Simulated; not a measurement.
# F6Cr2K2, a composed functional: a self-consistent calculation at fixed positions

Program: an electronic-structure code (development build), plane waves with its own PAW datasets. The cell is a slab in vacuum. It was generated, and needn't be a real material.

## Input

Lengths are in Å, energies in eV and positions fractional. Keys for the starting density, mixing and convergence are left out.

```yaml
crystal:
  lattice:
    - [5.950281, 0.0, 0.0]
    - [-2.871224, 5.208228, 0.0]
    - [0.0, 0.0, 20.72230015]
  atoms:
    - { symbol: F, position: [0.996965, 0.965307, 0.53117648] }
    - { symbol: F, position: [0.689261, 0.299929, 0.41125823] }
    - { symbol: Cr, position: [0.855405, 0.131691, 0.47039917] }
    - { symbol: Cr, position: [0.154339, 0.813509, 0.58981388] }
    - { symbol: K, position: [0.200693, 0.808972, 0.41137537] }
    - { symbol: K, position: [0.506504, 0.478437, 0.53174871] }
    - { symbol: F, position: [0.988818, 0.445442, 0.52744252] }
    - { symbol: F, position: [0.21862, 0.300697, 0.41018613] }
    - { symbol: F, position: [0.707538, 0.81275, 0.41685486] }
    - { symbol: F, position: [0.474413, 0.973606, 0.53195786] }
kpoints:
  mp_grid: { grid: [4, 4, 1], shift: [0.5, 0.5, 0.0] }
magnetization:
  spin_polarized: false
scf:
  occupations: { method: gaussian, width: 0.0351 }
  lower_state_search: "off"
hamiltonian:
  pseudopotentials: { kind: paw }
  xc: { exchange: r2scan, correlation: pbe }
efield:
  axis: 3
  dipole_correction: true
  amplitude: -0.135
basis:
  ecutwfc: 500
```

## Result

- Free energy: -14707.3855 eV per cell, -1470.7385 eV per atom (its zero depends on the PAW datasets)
- Energy extrapolated to zero smearing: -14707.3831 eV per cell
- Valence electrons: 88
- k-points at the start of the run: 8
- Spin: not polarised

Electrons near each atom are the smooth valence density's integral over a sphere (radii in Å: F 0.96, Cr 1.40, K 1.40). The spheres may overlap, only waves up to 11 Å⁻¹ are summed, and the values aren't ionic charges.

| Atom | Electrons |
|---|---|
| F 1 | 6.76 |
| F 2 | 6.66 |
| Cr 3 | 13.06 |
| Cr 4 | 12.94 |
| K 5 | 7.79 |
| K 6 | 7.80 |
| F 7 | 6.73 |
| F 8 | 6.65 |
| F 9 | 6.68 |
| F 10 | 6.72 |

Long-wave Fourier components of the smooth valence density, as its integral over the cell times exp(-iG·r), in electrons:

| h k l | d, Å | Re | Im |
|---|---|---|---|
| 0 0 1 | 20.722 | -79.8 | -5.18 |
| 0 0 2 | 10.361 | 58.2 | 8.09 |
| 0 0 3 | 6.907 | -30.3 | -7.11 |
| 1 0 0 | 5.211 | 12.8 | -1.40 |
| 0 1 0 | 5.208 | 13.3 | 1.55 |
| 0 0 4 | 5.181 | 4.55 | 1.98 |
| 1 -1 0 | 5.122 | -7.38 | -0.52 |
| 1 0 1 | 5.054 | -5.24 | 2.23 |
| 1 0 -1 | 5.054 | -18.1 | -2.66 |
| 0 1 1 | 5.051 | -19.8 | 0.68 |
| 0 1 -1 | 5.051 | -4.63 | -0.99 |
| 1 -1 1 | 4.973 | 13.2 | -4.18 |
| 1 -1 -1 | 4.973 | -0.47 | 1.91 |
| 1 0 2 | 4.655 | -2.52 | 0.62 |

This state isn't known to be the ground state.
